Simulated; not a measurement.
# ReCaBa2O6, PBE: a self-consistent calculation at fixed positions

Program: an electronic-structure code (development build), plane waves with its own PAW datasets. The cell is a known structure type with other elements put in, at an estimated volume. It was generated, and needn't be a real material.

## Input

Lengths are in Å, energies in eV and positions fractional. Keys for the starting density, mixing and convergence are left out.

```yaml
crystal:
  lattice:
    - [0.0, 4.26251184, 4.26251184]
    - [4.26251184, 0.0, 4.26251184]
    - [4.26251184, 4.26251184, 0.0]
  atoms:
    - { symbol: Re, position: [0.0, 0.0, 0.0], spin: 2.0 }
    - { symbol: Ca, position: [0.5, 0.5, 0.5] }
    - { symbol: Ba, position: [0.25, 0.25, 0.25] }
    - { symbol: Ba, position: [0.75, 0.75, 0.75] }
    - { symbol: O, position: [0.767447937, 0.232552063, 0.232552063] }
    - { symbol: O, position: [0.232552063, 0.767447937, 0.767447937] }
    - { symbol: O, position: [0.232552063, 0.767447937, 0.232552063] }
    - { symbol: O, position: [0.767447937, 0.232552063, 0.767447937] }
    - { symbol: O, position: [0.232552063, 0.232552063, 0.767447937] }
    - { symbol: O, position: [0.767447937, 0.767447937, 0.232552063] }
kpoints:
  mp_grid: { grid: [4, 4, 4], shift: [0.0, 0.0, 0.0] }
magnetization:
  spin_polarized: true
scf:
  occupations: { method: fermi_dirac }
hamiltonian:
  pseudopotentials: { kind: paw }
  xc: pbe
basis:
  ecutwfc: 420
```

## Result

- Free energy: -27998.9892 eV per cell, -2799.8989 eV per atom (its zero depends on the PAW datasets)
- Energy extrapolated to zero smearing: -27998.9210 eV per cell
- Valence electrons: 81
- k-points at the start of the run: 8
- Spin: collinear
- Total spin moment of the cell: about 0.8 μB

Electrons near each atom are the smooth valence density's integral over a sphere (radii in Å: Re 1.40, Ca 1.40, Ba 1.40, O 0.95). The spheres may overlap, only waves up to 11 Å⁻¹ are summed, and the values aren't ionic charges. The spin moments are the program's own, from other spheres that don't overlap.

| Atom | Electrons | Spin moment, μB |
|---|---|---|
| Re 1 | 14.14 | 0.34 |
| Ca 2 | 8.79 | 0.01 |
| Ba 3 | 7.33 | 0.01 |
| Ba 4 | 7.33 | 0.01 |
| O 5 | 5.66 | 0.01 |
| O 6 | 5.66 | 0.01 |
| O 7 | 5.66 | 0.01 |
| O 8 | 5.66 | 0.01 |
| O 9 | 5.66 | 0.01 |
| O 10 | 5.66 | 0.01 |

Long-wave Fourier components of the smooth valence density, as the integral over the cell of the density times exp(-iG·r), in electrons:

| h k l | d, Å | Re | Im |
|---|---|---|---|
| 0 0 1 | 4.922 | 7.31 | 0.00 |
| 0 1 0 | 4.922 | 7.31 | 0.00 |
| 1 0 0 | 4.922 | 7.31 | 0.00 |
| 1 1 1 | 4.922 | 7.31 | 0.00 |
| 0 1 1 | 4.263 | 17.5 | 0.00 |
| 1 0 1 | 4.263 | 17.5 | 0.00 |
| 1 1 0 | 4.263 | 17.5 | 0.00 |
| 0 1 -1 | 3.014 | 11.9 | 0.00 |
| 1 0 -1 | 3.014 | 11.9 | 0.00 |
| 1 1 2 | 3.014 | 11.9 | 0.00 |
| 1 2 1 | 3.014 | 11.9 | 0.00 |
| 1 -1 0 | 3.014 | 11.9 | 0.00 |
| 2 1 1 | 3.014 | 11.9 | 0.00 |
| 0 1 2 | 2.570 | 0.89 | 0.00 |

This state isn't known to be the ground state.
